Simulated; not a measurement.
# BaF6Cr, r2SCAN +U: a self-consistent calculation at fixed positions

Program: an electronic-structure code (development build), plane waves with its own PAW datasets. The cell matches entry 1525278 of the Crystallography Open Database, at 1.049 times its volume per atom.

## Input

Lengths are in Å, energies in eV and positions fractional. Keys for the starting density, mixing and convergence are left out.

```yaml
crystal:
  lattice:
    - [3.72308041, 2.14952007, 2.41736034]
    - [-3.72308041, 2.14952007, 2.41736034]
    - [0.0, -4.29904013, 2.41736034]
  atoms:
    - { symbol: Ba, position: [0.5, 0.5, 0.5] }
    - { symbol: F, position: [0.26, 0.897, 0.26] }
    - { symbol: F, position: [0.26, 0.26, 0.897] }
    - { symbol: F, position: [0.897, 0.26, 0.26] }
    - { symbol: F, position: [0.74, 0.103, 0.74] }
    - { symbol: F, position: [0.103, 0.74, 0.74] }
    - { symbol: F, position: [0.74, 0.74, 0.103] }
    - { symbol: Cr, position: [0.0, 0.0, 0.0] }
kpoints:
  mp_grid: { grid: [4, 4, 4], shift: [0.0, 0.0, 0.0] }
magnetization:
  spin_polarized: true
scf:
  occupations: { method: fermi_dirac }
hamiltonian:
  pseudopotentials: { kind: paw }
  xc: r2scan
  hubbard:
    projectors: all-electron-ortho-atomic
    sites: [{ species: Cr, l: d, u_eff: 6.65 }]
basis:
  ecutwfc: 500
```

## Result

- Free energy: -14210.2827 eV per cell, -1776.2853 eV per atom (its zero depends on the PAW datasets)
- Energy extrapolated to zero smearing: -14210.2827 eV per cell
- Valence electrons: 66
- k-points at the start of the run: 36 (the crystal's symmetry wasn't imposed)
- Spin: collinear
- Total spin moment of the cell: about 2.0 μB

Electrons near each atom are the smooth valence density's integral over a sphere (radii in Å: Ba 1.40, F 0.96, Cr 1.40). The spheres may overlap, only waves up to 11 Å⁻¹ are summed, and the values aren't ionic charges. The spin moments are the program's own, from other spheres that don't overlap.

| Atom | Electrons | Spin moment, μB |
|---|---|---|
| Ba 1 | 7.27 | 0.00 |
| F 2 | 6.74 | -0.04 |
| F 3 | 6.74 | -0.04 |
| F 4 | 6.75 | -0.01 |
| F 5 | 6.74 | -0.04 |
| F 6 | 6.75 | -0.01 |
| F 7 | 6.74 | -0.04 |
| Cr 8 | 14.65 | 1.79 |

Eigenvalues of the Hubbard occupation matrices (spin up; spin down):

- Cr 8 3d: 0.25 0.34 0.37 0.97 0.97; 0.10 0.10 0.13 0.27 0.27

Long-wave Fourier components of the smooth valence density, as its integral over the cell times exp(-iG·r), in electrons:

| h k l | d, Å | Re | Im |
|---|---|---|---|
| 0 1 0 | 4.819 | 13.8 | 0.00 |
| 1 0 0 | 4.819 | 13.8 | 0.00 |
| 0 0 1 | 4.819 | 13.8 | 0.00 |
| 1 -1 0 | 3.723 | 11.1 | 0.00 |
| 0 1 -1 | 3.723 | 11.1 | 0.00 |
| 1 0 -1 | 3.723 | 11.1 | 0.00 |
| 0 1 1 | 3.161 | 14.2 | 0.00 |
| 1 0 1 | 3.161 | 14.3 | 0.00 |
| 1 1 0 | 3.161 | 14.3 | 0.00 |
| 1 -1 1 | 2.946 | 15.1 | 0.00 |
| 1 -1 -1 | 2.946 | 15.1 | 0.00 |
| 1 1 -1 | 2.946 | 15.1 | 0.00 |
| 1 1 1 | 2.417 | -19.3 | 0.00 |
| 0 2 0 | 2.409 | -6.57 | 0.00 |

This state isn't known to be the ground state.
